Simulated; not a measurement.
# Ru2C2O6, PBE: a self-consistent calculation at fixed positions

Program: an electronic-structure code (development build), plane waves with its own PAW datasets. The cell is disordered. It was generated, and needn't be a real material.

## Input

Lengths are in Å, energies in eV and positions fractional. Keys for the starting density, mixing and convergence are left out.

```yaml
crystal:
  lattice:
    - [4.754004, -0.365002, -0.670242]
    - [-0.371304, 5.627497, 0.346947]
    - [-0.391572, 0.440049, 3.848171]
  atoms:
    - { symbol: Ru, position: [0.842991, 0.730451, 0.711672], spin: 2.0 }
    - { symbol: Ru, position: [0.383485, 0.34988, 0.892994], spin: 2.0 }
    - { symbol: C, position: [0.538314, 0.130707, 0.504918] }
    - { symbol: C, position: [0.546363, 0.817232, 0.101218] }
    - { symbol: O, position: [0.191574, 0.548034, 0.252416] }
    - { symbol: O, position: [0.906807, 0.045131, 0.032579] }
    - { symbol: O, position: [0.915787, 0.140276, 0.439303] }
    - { symbol: O, position: [0.819232, 0.475644, 0.28133] }
    - { symbol: O, position: [0.870464, 0.322889, 0.744625] }
    - { symbol: O, position: [0.18317, 0.859833, 0.302864] }
kpoints:
  mp_grid: { grid: [4, 3, 5], shift: [0.0, 0.0, 0.5] }
magnetization:
  spin_polarized: true
scf:
  occupations: { method: gaussian, width: 0.0258 }
hamiltonian:
  pseudopotentials: { kind: paw }
  xc: pbe
basis:
  ecutwfc: 420
```

## Result

- Free energy: -15629.0829 eV per cell, -1562.9083 eV per atom (its zero depends on the PAW datasets)
- Energy extrapolated to zero smearing: -15629.0816 eV per cell
- Valence electrons: 76
- k-points at the start of the run: 31
- Spin: collinear
- Total spin moment of the cell: about 2.6 μB

Electrons near each atom are the smooth valence density's integral over a sphere (radii in Å: Ru 1.40, C 1.06, O 0.95). The spheres may overlap, only waves up to 11 Å⁻¹ are summed, and the values aren't ionic charges. The spin moments are the program's own, from other spheres that don't overlap.

| Atom | Electrons | Spin moment, μB |
|---|---|---|
| Ru 1 | 14.66 | 1.05 |
| Ru 2 | 14.57 | 1.15 |
| C 3 | 3.17 | -0.06 |
| C 4 | 3.08 | -0.08 |
| O 5 | 5.38 | -0.05 |
| O 6 | 5.43 | 0.06 |
| O 7 | 5.41 | 0.08 |
| O 8 | 5.41 | 0.02 |
| O 9 | 5.48 | 0.01 |
| O 10 | 5.35 | 0.09 |

Long-wave Fourier components of the smooth valence density, as its integral over the cell times exp(-iG·r), in electrons:

| h k l | d, Å | Re | Im |
|---|---|---|---|
| 0 1 0 | 5.525 | -6.81 | -2.47 |
| 1 0 0 | 4.639 | 10.0 | 7.99 |
| 1 -1 0 | 3.762 | 8.58 | -3.28 |
| 0 0 1 | 3.732 | 3.09 | 4.36 |
| 1 1 0 | 3.375 | -0.25 | 9.77 |
| 0 1 1 | 3.332 | -0.71 | -7.96 |
| 1 0 -1 | 3.291 | 1.78 | -4.21 |
| 1 -1 -1 | 3.131 | 4.74 | -11.3 |
| 0 1 -1 | 2.898 | -5.96 | -1.11 |
| 0 2 0 | 2.762 | -6.13 | 5.83 |
| 1 0 1 | 2.633 | -14.7 | -7.53 |
| 1 1 -1 | 2.598 | 7.16 | 16.4 |
| 1 -2 0 | 2.497 | -6.29 | 3.36 |
| 1 1 1 | 2.418 | -6.03 | -3.19 |

This state isn't known to be the ground state.
